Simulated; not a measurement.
# Mn2Ca2Ge2, HSE06: a self-consistent calculation at fixed positions

Program: an electronic-structure code (development build), plane waves with its own PAW datasets. The cell is strained, with displaced atoms. It was generated, and needn't be a real material.

## Input

Lengths are in Å, energies in eV and positions fractional. Keys for the starting density, mixing and convergence are left out.

```yaml
crystal:
  lattice:
    - [4.310388, 0.021835, -0.001523]
    - [0.021835, 4.338118, 0.010401]
    - [-0.002617, 0.017877, 7.395901]
  atoms:
    - { symbol: Mn, position: [0.962955, 0.077368, 0.038316], spin: 4.5 }
    - { symbol: Mn, position: [0.508163, 0.465126, 0.009337], spin: -4.5 }
    - { symbol: Ca, position: [0.393263, 0.079428, 0.651785], spin: 0.0 }
    - { symbol: Ca, position: [0.086893, 0.485945, 0.354836], spin: 0.0 }
    - { symbol: Ge, position: [0.512702, 0.903311, 0.194521], spin: 0.0 }
    - { symbol: Ge, position: [0.03642, 0.437569, 0.764762], spin: 0.0 }
kpoints:
  mp_grid: { grid: [3, 3, 1], shift: [0, 0, 0] }
magnetization:
  spin_polarized: true
scf:
  occupations: { method: fermi_dirac }
hamiltonian:
  pseudopotentials: { kind: paw }
  xc: hse06
basis:
  ecutwfc: 420
```

## Result

The hybrid ran on the mesh above. Its free energy and density were then corrected to a 4×4×3 mesh, by adding the change that a PBE run showed between the two meshes.

- Free energy: -20023.2057 eV per cell, -3337.2009 eV per atom (its zero depends on the PAW datasets)
- Valence electrons: 78
- k-points at the start of the run: 5
- Spin: collinear
- Total spin moment of the cell: about -0.1 μB

Electrons near each atom are the smooth valence density's integral over a sphere (radii in Å: Mn 1.40, Ca 1.40, Ge 1.40). The spheres may overlap, only waves up to 11 Å⁻¹ are summed, and the values aren't ionic charges. The spin moments are the program's own, from other spheres that don't overlap.

| Atom | Electrons | Spin moment, μB |
|---|---|---|
| Mn 1 | 14.17 | 4.00 |
| Mn 2 | 14.14 | -3.98 |
| Ca 3 | 8.60 | 0.00 |
| Ca 4 | 8.45 | -0.01 |
| Ge 5 | 13.21 | 0.00 |
| Ge 6 | 13.13 | 0.02 |

Long-wave Fourier components of the smooth valence density, as the integral over the cell of the density times exp(-iG·r), in electrons:

| h k l | d, Å | Re | Im |
|---|---|---|---|
| 0 0 1 | 7.396 | 22.7 | -3.13 |
| 0 1 0 | 4.338 | -3.15 | -10.3 |
| 1 0 0 | 4.310 | -0.08 | -6.40 |
| 0 1 1 | 3.750 | 12.2 | -14.3 |
| 0 1 -1 | 3.734 | -9.33 | 6.56 |
| 1 0 -1 | 3.725 | -8.42 | -2.57 |
| 1 0 1 | 3.723 | 0.81 | 17.9 |
| 0 0 2 | 3.698 | -1.38 | -11.6 |
| 1 1 0 | 3.073 | -8.54 | -5.94 |
| 1 -1 0 | 3.042 | -4.44 | 14.3 |
| 1 1 1 | 2.841 | 20.8 | -8.47 |
| 1 1 -1 | 2.835 | 22.4 | 1.66 |
| 0 1 2 | 2.821 | 0.27 | -24.8 |
| 1 -1 -1 | 2.817 | 9.55 | 8.40 |

This state isn't known to be the ground state. The atoms' spin moments are those before the correction to the finer mesh.
